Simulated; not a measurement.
# W2Cl12, PBE: a self-consistent calculation at fixed positions

Program: an electronic-structure code (development build), plane waves with its own PAW datasets. The cell is a crystal's, with a point defect. It was generated, and needn't be a real material.

## Input

Lengths are in Å, energies in eV and positions fractional. Keys for the starting density, mixing and convergence are left out.

```yaml
crystal:
  lattice:
    - [5.770616, 3.534514, -5.758748]
    - [-3.042485, 5.259, -0.199139]
    - [3.176995, 1.620653, 5.985458]
  atoms:
    - { symbol: W, position: [0.996396, 0.03073, 0.992195] }
    - { symbol: Cl, position: [0.514913, 0.492809, 0.480461] }
    - { symbol: Cl, position: [0.064873, 0.179033, 0.305441] }
    - { symbol: Cl, position: [0.578141, 0.68363, 0.807552] }
    - { symbol: Cl, position: [0.287243, 0.667046, 0.531411] }
    - { symbol: Cl, position: [0.77227, 0.166878, 0.996192] }
    - { symbol: Cl, position: [0.434546, 0.205745, 0.647164] }
    - { symbol: Cl, position: [0.926176, 0.692413, 0.149834] }
    - { symbol: Cl, position: [0.438637, 0.346102, 0.196743] }
    - { symbol: W, position: [0.935984, 0.84323, 0.669433] }
    - { symbol: Cl, position: [0.229027, 0.874899, 0.977419] }
    - { symbol: Cl, position: [0.703536, 0.344039, 0.441899] }
    - { symbol: Cl, position: [0.080468, 0.307291, 0.852465] }
    - { symbol: Cl, position: [0.6011, 0.840872, 0.341638] }
kpoints:
  mp_grid: { grid: [2, 3, 3], shift: [0.0, 0.0, 0.0] }
magnetization:
  spin_polarized: false
scf:
  occupations: { method: methfessel_paxton, width: 0.0484 }
  lower_state_search: "off"
hamiltonian:
  pseudopotentials: { kind: paw }
  xc: pbe
total_charge: -2
basis:
  ecutwfc: 420
```

## Result

- Free energy: -33709.1681 eV per cell, -2407.7977 eV per atom (its zero depends on the PAW datasets)
- Energy extrapolated to zero smearing: -33709.1696 eV per cell
- Valence electrons: 114
- k-points at the start of the run: 10
- Spin: not polarised

Electrons near each atom are the smooth valence density's integral over a sphere (radii in Å: W 1.40, Cl 1.28). The spheres may overlap, only waves up to 11 Å⁻¹ are summed, and the values aren't ionic charges.

| Atom | Electrons |
|---|---|
| W 1 | 13.06 |
| Cl 2 | 6.55 |
| Cl 3 | 6.31 |
| Cl 4 | 6.10 |
| Cl 5 | 6.20 |
| Cl 6 | 6.43 |
| Cl 7 | 6.16 |
| Cl 8 | 6.22 |
| Cl 9 | 6.22 |
| W 10 | 12.08 |
| Cl 11 | 6.31 |
| Cl 12 | 6.44 |
| Cl 13 | 6.37 |
| Cl 14 | 6.12 |

Long-wave Fourier components of the smooth valence density, as its integral over the cell times exp(-iG·r), in electrons:

| h k l | d, Å | Re | Im |
|---|---|---|---|
| 1 0 0 | 8.755 | 11.0 | 4.74 |
| 0 0 1 | 6.860 | 3.18 | 4.26 |
| 0 1 0 | 6.067 | 10.5 | 1.13 |
| 1 0 -1 | 5.897 | 20.8 | -6.90 |
| 1 1 0 | 5.062 | 21.7 | 4.04 |
| 1 0 1 | 5.011 | 23.6 | 3.94 |
| 1 -1 0 | 4.914 | 24.6 | -1.63 |
| 0 1 -1 | 4.659 | 24.1 | -9.42 |
| 0 1 1 | 4.438 | 8.90 | 0.18 |
| 2 0 0 | 4.378 | 23.7 | 0.59 |
| 1 1 -1 | 4.369 | 7.59 | -8.47 |
| 1 -1 -1 | 4.100 | 1.69 | 0.27 |
| 2 0 -1 | 4.004 | 6.28 | -3.36 |
| 1 -1 1 | 3.897 | 3.09 | 7.31 |

This state isn't known to be the ground state.
